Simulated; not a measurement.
# CeSn2Fe2, r2SCAN: a self-consistent calculation at fixed positions

Program: an electronic-structure code (development build), plane waves with its own PAW datasets. The cell is a known structure type with other elements put in, at an estimated volume. It was generated, and needn't be a real material.

## Input

Lengths are in Å, energies in eV and positions fractional. Keys for the starting density, mixing and convergence are left out.

```yaml
crystal:
  lattice:
    - [0.0, 4.46664321, 0.0]
    - [4.46664321, 0.0, 0.0]
    - [2.2333211, 2.2333211, -5.10502292]
  atoms:
    - { symbol: Ce, position: [0.0, 0.0, 0.0], spin: 1.0 }
    - { symbol: Sn, position: [0.371, 0.371, 0.258] }
    - { symbol: Sn, position: [0.629, 0.629, 0.742] }
    - { symbol: Fe, position: [0.75, 0.25, 0.5], spin: -4.0 }
    - { symbol: Fe, position: [0.25, 0.75, 0.5], spin: 4.0 }
kpoints:
  mp_grid: { grid: [5, 5, 4], shift: [0.0, 0.0, 0.0] }
magnetization:
  spin_polarized: true
scf:
  occupations: { method: fermi_dirac, width: 0.0411 }
hamiltonian:
  pseudopotentials: { kind: paw }
  xc: r2scan
basis:
  ecutwfc: 500
```

## Result

- Free energy: -27639.1578 eV per cell, -5527.8316 eV per atom (its zero depends on the PAW datasets)
- Energy extrapolated to zero smearing: -27639.1508 eV per cell
- Valence electrons: 72
- k-points at the start of the run: 51 (the crystal's symmetry wasn't imposed)
- Spin: collinear
- Total spin moment of the cell: about 1.0 μB

Electrons near each atom are the smooth valence density's integral over a sphere (radii in Å: Ce 1.40, Sn 1.40, Fe 1.40). The spheres may overlap, only waves up to 11 Å⁻¹ are summed, and the values aren't ionic charges. The spin moments are the program's own, from other spheres that don't overlap.

| Atom | Electrons | Spin moment, μB |
|---|---|---|
| Ce 1 | 9.27 | 0.99 |
| Sn 2 | 12.67 | -0.01 |
| Sn 3 | 12.67 | 0.00 |
| Fe 4 | 15.62 | -2.57 |
| Fe 5 | 15.62 | 2.55 |

Long-wave Fourier components of the smooth valence density, as its integral over the cell times exp(-iG·r), in electrons:

| h k l | d, Å | Re | Im |
|---|---|---|---|
| 0 0 1 | 5.105 | -21.0 | -0.01 |
| 0 1 0 | 4.092 | -7.17 | 0.00 |
| 1 0 0 | 4.092 | -7.21 | 0.01 |
| 0 1 1 | 4.092 | -7.16 | 0.00 |
| 1 0 1 | 4.092 | -7.22 | -0.01 |
| 1 -1 0 | 3.158 | -1.54 | 0.00 |
| 1 1 1 | 3.158 | -1.54 | 0.00 |
| 0 1 -1 | 2.707 | 15.0 | 0.00 |
| 1 0 -1 | 2.707 | 15.1 | 0.01 |
| 0 1 2 | 2.707 | 15.0 | 0.00 |
| 1 0 2 | 2.707 | 15.1 | -0.01 |
| 1 1 0 | 2.686 | 24.3 | 0.00 |
| 1 -1 1 | 2.686 | 24.3 | 0.00 |
| 1 -1 -1 | 2.686 | 24.3 | 0.00 |

This state isn't known to be the ground state. An open f shell has many self-consistent states, and a run often ends in a higher one.
